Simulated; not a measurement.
# H2Y2C, B3LYP5: a self-consistent calculation at fixed positions

Program: an electronic-structure code (development build), plane waves with its own PAW datasets. The cell is strained, with displaced atoms. It was generated, and needn't be a real material.

## Input

Lengths are in Å, energies in eV and positions fractional. Keys for the starting density, mixing and convergence are left out.

```yaml
crystal:
  lattice:
    - [1.920124, 3.461574, 0.108807]
    - [-1.860214, 3.426984, -0.059485]
    - [0.276096, 0.046718, 5.904655]
  atoms:
    - { symbol: H, position: [0.324464, 0.332323, 0.625973] }
    - { symbol: H, position: [0.657697, 0.639182, 0.399079] }
    - { symbol: "Y", position: [0.352217, 0.333384, 0.217903] }
    - { symbol: "Y", position: [0.63629, 0.68668, 0.776897] }
    - { symbol: C, position: [0.002753, 0.969557, 0.019829] }
kpoints:
  mp_grid: { grid: [3, 3, 2], shift: [0, 0, 0] }
magnetization:
  spin_polarized: false
scf:
  occupations: { method: fermi_dirac }
hamiltonian:
  pseudopotentials: { kind: paw }
  xc: b3lyp5
basis:
  ecutwfc: 420
```

## Result

The hybrid ran on the mesh above. Its free energy and density were then corrected to a 5×6×3 mesh, by adding the change that a BLYP run showed between the two meshes.

- Free energy: -7998.1425 eV per cell, -1599.6285 eV per atom (its zero depends on the PAW datasets)
- Valence electrons: 28
- k-points at the start of the run: 10
- Spin: not polarised

Electrons near each atom are the smooth valence density's integral over a sphere (radii in Å: H 0.66, Y 1.40, C 1.06). The spheres may overlap, only waves up to 11 Å⁻¹ are summed, and the values aren't ionic charges.

| Atom | Electrons |
|---|---|
| H 1 | 0.69 |
| H 2 | 0.69 |
| Y 3 | 8.86 |
| Y 4 | 8.81 |
| C 5 | 3.67 |

Long-wave Fourier components of the smooth valence density, as its integral over the cell times exp(-iG·r), in electrons:

| h k l | d, Å | Re | Im |
|---|---|---|---|
| 0 0 1 | 5.886 | 5.53 | -0.34 |
| 1 1 0 | 3.444 | -2.91 | 0.55 |
| 1 0 0 | 3.329 | -5.38 | -0.36 |
| 0 1 0 | 3.282 | -3.37 | 0.79 |
| 1 0 1 | 3.012 | -5.16 | -0.91 |
| 1 1 1 | 2.990 | 10.7 | 0.04 |
| 0 1 -1 | 2.960 | 10.5 | 0.15 |
| 1 1 -1 | 2.954 | -6.15 | 1.54 |
| 0 0 2 | 2.943 | -6.97 | -0.93 |
| 1 0 -1 | 2.796 | 8.32 | 0.34 |
| 0 1 1 | 2.782 | -5.47 | 0.59 |
| 1 0 2 | 2.307 | 2.60 | -0.13 |
| 0 1 -2 | 2.275 | 7.57 | 0.43 |
| 1 1 2 | 2.253 | 7.68 | -0.10 |

This state isn't known to be the ground state.
